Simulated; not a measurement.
# Ag5S4PCl2, PBE: a self-consistent calculation at fixed positions

Program: an electronic-structure code (development build), plane waves with its own PAW datasets. The cell is strained, with displaced atoms. It was generated, and needn't be a real material.

## Input

Lengths are in Å, energies in eV and positions fractional. Keys for the starting density, mixing and convergence are left out.

```yaml
crystal:
  lattice:
    - [-7.44341, -0.025578, -0.029598]
    - [0.025063, 0.02388, 6.32064]
    - [0.031732, 5.631382, 3.18149]
  atoms:
    - { symbol: Ag, position: [0.480559, 0.381605, 0.008401] }
    - { symbol: Ag, position: [0.795246, 0.680546, 0.388273] }
    - { symbol: Ag, position: [0.218285, 0.065836, 0.611569] }
    - { symbol: Ag, position: [0.204813, 0.712383, 0.343033] }
    - { symbol: Ag, position: [0.790644, 0.095449, 0.595977] }
    - { symbol: S, position: [0.013606, 0.404321, 0.746134] }
    - { symbol: S, position: [0.005078, 0.134836, 0.278542] }
    - { symbol: P, position: [0.008035, 0.488645, 0.000436] }
    - { symbol: S, position: [0.226085, 0.631755, 0.00752] }
    - { symbol: S, position: [0.779005, 0.651554, 0.025245] }
    - { symbol: Cl, position: [0.499578, 0.978617, 0.322051] }
    - { symbol: Cl, position: [0.516513, 0.270467, 0.672395] }
kpoints:
  mp_grid: { grid: [3, 4, 3], shift: [0.5, 0.0, 0.5] }
magnetization:
  spin_polarized: false
scf:
  occupations: { method: fermi_dirac }
  lower_state_search: "off"
hamiltonian:
  pseudopotentials: { kind: paw }
  xc: pbe
basis:
  ecutwfc: 420
```

## Result

- Free energy: -44477.8202 eV per cell, -3706.4850 eV per atom (its zero depends on the PAW datasets)
- Energy extrapolated to zero smearing: -44477.8202 eV per cell
- Valence electrons: 138
- k-points at the start of the run: 19
- Spin: not polarised

Electrons near each atom are the smooth valence density's integral over a sphere (radii in Å: Ag 1.40, S 1.32, P 1.39, Cl 1.28). The spheres may overlap, only waves up to 11 Å⁻¹ are summed, and the values aren't ionic charges.

| Atom | Electrons |
|---|---|
| Ag 1 | 18.04 |
| Ag 2 | 17.94 |
| Ag 3 | 17.91 |
| Ag 4 | 17.92 |
| Ag 5 | 17.94 |
| S 6 | 5.52 |
| S 7 | 5.49 |
| P 8 | 6.05 |
| S 9 | 5.77 |
| S 10 | 5.46 |
| Cl 11 | 6.25 |
| Cl 12 | 6.22 |

Long-wave Fourier components of the smooth valence density, as its integral over the cell times exp(-iG·r), in electrons:

| h k l | d, Å | Re | Im |
|---|---|---|---|
| 1 0 0 | 7.443 | 4.13 | -2.55 |
| 0 0 1 | 5.619 | -25.0 | -6.35 |
| 0 1 1 | 5.527 | -1.71 | 5.05 |
| 0 1 0 | 5.491 | 0.58 | -0.26 |
| 1 0 -1 | 4.499 | -17.1 | -4.81 |
| 1 0 1 | 4.470 | -20.0 | -7.63 |
| 1 -1 -1 | 4.459 | 10.7 | -7.88 |
| 1 -1 0 | 4.426 | 3.65 | -17.3 |
| 1 1 1 | 4.416 | 7.69 | 15.2 |
| 1 1 0 | 4.411 | 7.63 | 12.7 |
| 2 0 0 | 3.722 | -24.5 | 3.19 |
| 0 1 2 | 3.233 | -49.3 | -30.5 |
| 0 1 -1 | 3.212 | -58.6 | -21.6 |
| 0 2 1 | 3.160 | 0.56 | 54.4 |

This state isn't known to be the ground state.
